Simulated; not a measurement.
# In2Li2O4, PBE: a self-consistent calculation at fixed positions

Program: an electronic-structure code (development build), plane waves with its own PAW datasets. The cell matches entry 1538284 of the Crystallography Open Database, at 1.009 times its volume per atom.

## Input

Lengths are in Å, energies in eV and positions fractional. Keys for the starting density, mixing and convergence are left out.

```yaml
crystal:
  lattice:
    - [-2.19557373, 2.19557373, 4.68803637]
    - [2.19557373, -2.19557373, 4.68803637]
    - [2.19557373, 2.19557373, -4.68803637]
  atoms:
    - { symbol: In, position: [0.0, 0.0, 0.0] }
    - { symbol: In, position: [0.75, 0.25, 0.5] }
    - { symbol: Li, position: [0.5, 0.5, 0.0] }
    - { symbol: Li, position: [0.25, 0.75, 0.5] }
    - { symbol: O, position: [0.25, 0.25, 0.0] }
    - { symbol: O, position: [0.0, 0.5, 0.5] }
    - { symbol: O, position: [0.5, 0.0, 0.5] }
    - { symbol: O, position: [0.75, 0.75, 0.0] }
kpoints:
  mp_grid: { grid: [5, 5, 6], shift: [0.5, 0.5, 0.5] }
magnetization:
  spin_polarized: false
scf:
  occupations: { method: fermi_dirac, width: 0.0652 }
  lower_state_search: "off"
hamiltonian:
  pseudopotentials: { kind: paw }
  xc: pbe
basis:
  ecutwfc: 420
```

## Result

- Free energy: -13878.2447 eV per cell, -1734.7806 eV per atom (its zero depends on the PAW datasets)
- Energy extrapolated to zero smearing: -13878.2447 eV per cell
- Valence electrons: 56
- k-points at the start of the run: 45
- Spin: not polarised

Electrons near each atom are the smooth valence density's integral over a sphere (radii in Å: In 1.40, Li 1.40, O 0.95). The spheres may overlap, only waves up to 11 Å⁻¹ are summed, and the values aren't ionic charges.

| Atom | Electrons |
|---|---|
| In 1 | 11.52 |
| In 2 | 11.52 |
| Li 3 | 2.99 |
| Li 4 | 2.99 |
| O 5 | 5.64 |
| O 6 | 5.64 |
| O 7 | 5.64 |
| O 8 | 5.64 |

Long-wave Fourier components of the smooth valence density, as its integral over the cell times exp(-iG·r), in electrons:

| h k l | d, Å | Re | Im |
|---|---|---|---|
| 0 1 0 | 3.977 | 6.95 | -6.95 |
| 0 1 -1 | 3.977 | 6.95 | 6.95 |
| 1 0 0 | 3.977 | 6.95 | 6.95 |
| 1 0 -1 | 3.977 | 6.95 | -6.95 |
| 0 2 -1 | 2.589 | 0.43 | 0.00 |
| 1 1 0 | 2.589 | 0.43 | 0.00 |
| 1 1 -2 | 2.589 | 0.43 | 0.00 |
| 2 0 -1 | 2.589 | 0.43 | 0.00 |
| 1 2 -2 | 2.546 | 4.71 | -4.71 |
| 1 2 -1 | 2.546 | 4.71 | 4.71 |
| 2 1 -2 | 2.546 | 4.71 | 4.71 |
| 2 1 -1 | 2.546 | 4.71 | -4.71 |
| 2 2 -2 | 2.344 | 29.8 | 0.00 |
| 1 -1 1 | 2.196 | 27.7 | 0.00 |

This state isn't known to be the ground state.
